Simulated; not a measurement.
# SeBi2O2, PBEsol: a self-consistent calculation at fixed positions

Program: an electronic-structure code (development build), plane waves with its own PAW datasets. The cell is strained, with displaced atoms. It was generated, and needn't be a real material.

## Input

Lengths are in Å, energies in eV and positions fractional. Keys for the starting density, mixing and convergence are left out.

```yaml
crystal:
  lattice:
    - [0.012135, 3.942226, -0.078467]
    - [3.771587, 0.012135, -0.039515]
    - [1.953876, 2.100326, -6.065357]
  atoms:
    - { symbol: Se, position: [0.950202, 0.93851, 0.999779] }
    - { symbol: Bi, position: [0.407379, 0.352753, 0.303198] }
    - { symbol: Bi, position: [0.593413, 0.62307, 0.720396] }
    - { symbol: O, position: [0.53001, 0.997032, 0.012309] }
    - { symbol: O, position: [0.973331, 0.489041, 0.993844] }
kpoints:
  mp_grid: { grid: [5, 5, 3], shift: [0.0, 0.0, 0.0] }
magnetization:
  spin_polarized: false
scf:
  occupations: { method: gaussian, width: 0.2717 }
  lower_state_search: "off"
hamiltonian:
  pseudopotentials: { kind: paw }
  xc: pbesol
basis:
  ecutwfc: 420
```

## Result

- Free energy: -31023.7082 eV per cell, -6204.7416 eV per atom (its zero depends on the PAW datasets)
- Energy extrapolated to zero smearing: -31023.6715 eV per cell
- Valence electrons: 58
- k-points at the start of the run: 38
- Spin: not polarised

Electrons near each atom are the smooth valence density's integral over a sphere (radii in Å: Se 1.40, Bi 1.40, O 0.95). The spheres may overlap, only waves up to 11 Å⁻¹ are summed, and the values aren't ionic charges.

| Atom | Electrons |
|---|---|
| Se 1 | 16.70 |
| Bi 2 | 12.71 |
| Bi 3 | 12.69 |
| O 4 | 5.85 |
| O 5 | 5.84 |

Long-wave Fourier components of the smooth valence density, as the integral over the cell of the density times exp(-iG·r), in electrons:

| h k l | d, Å | Re | Im |
|---|---|---|---|
| 0 0 1 | 6.002 | 18.8 | 0.27 |
| 1 0 1 | 3.789 | 5.61 | 6.46 |
| 1 0 0 | 3.699 | -4.29 | 5.41 |
| 0 1 1 | 3.619 | 0.80 | 3.67 |
| 0 1 0 | 3.577 | -1.09 | 3.27 |
| 0 0 2 | 3.001 | 5.90 | 1.69 |
| 1 0 2 | 2.866 | 24.6 | 3.42 |
| 0 1 2 | 2.773 | 22.9 | 1.66 |
| 1 0 -1 | 2.752 | 20.3 | 4.80 |
| 1 1 1 | 2.732 | 12.8 | 6.34 |
| 1 -1 0 | 2.716 | 15.4 | -1.42 |
| 0 1 -1 | 2.716 | 21.6 | 5.86 |
| 1 1 2 | 2.528 | -7.69 | 6.75 |
| 1 -1 1 | 2.487 | -4.13 | 0.76 |

This state isn't known to be the ground state.
